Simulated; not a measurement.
# Au4In6Rb, a composed functional: a self-consistent calculation at fixed positions

Program: an electronic-structure code (development build), plane waves with its own PAW datasets. The cell is a slab in vacuum. It was generated, and needn't be a real material.

## Input

Lengths are in Å, energies in eV and positions fractional. Keys for the starting density, mixing and convergence are left out.

```yaml
crystal:
  lattice:
    - [13.839247, 0.0, 0.0]
    - [0.009312, 4.434827, 0.0]
    - [0.0, 0.0, 19.51275202]
  atoms:
    - { symbol: Au, position: [0.57176, 0.001135, 0.43690418] }
    - { symbol: Au, position: [0.112065, 0.498469, 0.43731593] }
    - { symbol: Au, position: [0.802421, 0.486586, 0.56438743] }
    - { symbol: Au, position: [0.306264, 0.480501, 0.51552938] }
    - { symbol: In, position: [0.706295, 0.505726, 0.43561257] }
    - { symbol: In, position: [0.50615, 0.492392, 0.52414989] }
    - { symbol: In, position: [0.004779, 0.497404, 0.5580759] }
    - { symbol: In, position: [0.370956, 0.99178, 0.43619188] }
    - { symbol: In, position: [0.174749, 0.007238, 0.51828242] }
    - { symbol: In, position: [0.673836, 0.98955, 0.56016396] }
    - { symbol: Rb, position: [0.907637, 0.994616, 0.43654127] }
kpoints:
  mp_grid: { grid: [2, 4, 1], shift: [0.0, 0.0, 0.0] }
magnetization:
  spin_polarized: false
scf:
  occupations: { method: fermi_dirac }
  lower_state_search: "off"
hamiltonian:
  pseudopotentials: { kind: paw }
  xc: { exchange: r2scan, correlation: pbe }
efield:
  axis: 3
  dipole_correction: true
basis:
  ecutwfc: 500
```

## Result

- Free energy: -89590.1316 eV per cell, -8144.5574 eV per atom (its zero depends on the PAW datasets)
- Energy extrapolated to zero smearing: -89590.0308 eV per cell
- Valence electrons: 163
- k-points at the start of the run: 6
- Spin: not polarised

Electrons near each atom are the smooth valence density's integral over a sphere (radii in Å: Au 1.40, In 1.40, Rb 1.40). The spheres may overlap, only waves up to 11 Å⁻¹ are summed, and the values aren't ionic charges.

| Atom | Electrons |
|---|---|
| Au 1 | 17.88 |
| Au 2 | 17.82 |
| Au 3 | 17.83 |
| Au 4 | 17.86 |
| In 5 | 11.39 |
| In 6 | 11.35 |
| In 7 | 11.33 |
| In 8 | 11.37 |
| In 9 | 11.37 |
| In 10 | 11.37 |
| Rb 11 | 7.49 |

Long-wave Fourier components of the smooth valence density, as its integral over the cell times exp(-iG·r), in electrons:

| h k l | d, Å | Re | Im |
|---|---|---|---|
| 0 0 1 | 19.513 | -151 | -5.96 |
| 1 0 0 | 13.839 | -8.03 | 3.95 |
| 1 0 1 | 11.288 | 1.65 | 4.27 |
| 1 0 -1 | 11.288 | 14.5 | -7.34 |
| 0 0 2 | 9.756 | 120 | 9.61 |
| 1 0 2 | 7.974 | 2.96 | -15.0 |
| 1 0 -2 | 7.974 | -19.2 | 5.18 |
| 2 0 0 | 6.920 | -11.1 | -16.8 |
| 2 0 1 | 6.522 | 3.27 | 9.05 |
| 2 0 -1 | 6.522 | 18.1 | 21.6 |
| 0 0 3 | 6.504 | -76.5 | -9.60 |
| 1 0 3 | 5.886 | -4.69 | 25.3 |
| 1 0 -3 | 5.886 | 20.9 | 1.49 |
| 2 0 2 | 5.644 | 3.84 | -0.08 |

This state isn't known to be the ground state.
